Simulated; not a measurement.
# TlAgCs2Br6, BLYP: a self-consistent calculation at fixed positions

Program: an electronic-structure code (development build), plane waves with its own PAW datasets. The cell is a known structure type with other elements put in, then strained and with its atoms displaced. It was generated, and needn't be a real material.

## Input

Lengths are in Å, energies in eV and positions fractional. Keys for the starting density, mixing and convergence are left out.

```yaml
crystal:
  lattice:
    - [-0.025708, 5.518811, 5.429033]
    - [5.763179, -0.154045, 5.55737]
    - [5.690518, 5.574486, -0.081384]
  atoms:
    - { symbol: Tl, position: [0.989948, 0.99209, 0.994757] }
    - { symbol: Ag, position: [0.494167, 0.506369, 0.499758] }
    - { symbol: Cs, position: [0.217025, 0.260232, 0.239358] }
    - { symbol: Cs, position: [0.753025, 0.780059, 0.769891] }
    - { symbol: Br, position: [0.26004, 0.712005, 0.257612] }
    - { symbol: Br, position: [0.260356, 0.733283, 0.749517] }
    - { symbol: Br, position: [0.775261, 0.222627, 0.738504] }
    - { symbol: Br, position: [0.745965, 0.256989, 0.247494] }
    - { symbol: Br, position: [0.258079, 0.222099, 0.759467] }
    - { symbol: Br, position: [0.751566, 0.758806, 0.232466] }
kpoints:
  mp_grid: { grid: [3, 3, 3], shift: [0.0, 0.5, 0.0] }
magnetization:
  spin_polarized: false
scf:
  occupations: { method: fermi_dirac }
  lower_state_search: "off"
hamiltonian:
  pseudopotentials: { kind: paw }
  xc: blyp
basis:
  ecutwfc: 420
```

## Result

- Free energy: -47235.4761 eV per cell, -4723.5476 eV per atom (its zero depends on the PAW datasets)
- Energy extrapolated to zero smearing: -47235.4531 eV per cell
- Valence electrons: 92
- k-points at the start of the run: 14
- Spin: not polarised

Electrons near each atom are the smooth valence density's integral over a sphere (radii in Å: Tl 1.40, Ag 1.40, Cs 1.40, Br 1.40). The spheres may overlap, only waves up to 11 Å⁻¹ are summed, and the values aren't ionic charges.

| Atom | Electrons |
|---|---|
| Tl 1 | 11.20 |
| Ag 2 | 17.87 |
| Cs 3 | 6.67 |
| Cs 4 | 6.67 |
| Br 5 | 6.06 |
| Br 6 | 6.07 |
| Br 7 | 6.09 |
| Br 8 | 6.04 |
| Br 9 | 6.05 |
| Br 10 | 6.09 |

Long-wave Fourier components of the smooth valence density, as its integral over the cell times exp(-iG·r), in electrons:

| h k l | d, Å | Re | Im |
|---|---|---|---|
| 0 1 0 | 6.639 | -5.24 | 1.10 |
| 0 0 1 | 6.528 | -4.51 | 0.31 |
| 1 0 0 | 6.436 | -4.88 | 0.11 |
| 1 1 1 | 6.399 | -9.80 | 1.78 |
| 0 1 1 | 5.739 | 25.5 | 5.08 |
| 1 0 1 | 5.620 | 25.7 | 1.76 |
| 1 1 0 | 5.531 | 25.6 | 2.33 |
| 1 -1 0 | 4.050 | 24.4 | 5.74 |
| 0 1 -1 | 4.018 | 24.5 | -3.17 |
| 1 2 1 | 3.998 | 23.0 | 0.62 |
| 1 1 2 | 3.982 | 23.3 | 0.16 |
| 1 0 -1 | 3.967 | 23.9 | 1.62 |
| 2 1 1 | 3.870 | 22.9 | 2.38 |
| 0 2 1 | 3.479 | -5.57 | 2.83 |

This state isn't known to be the ground state.
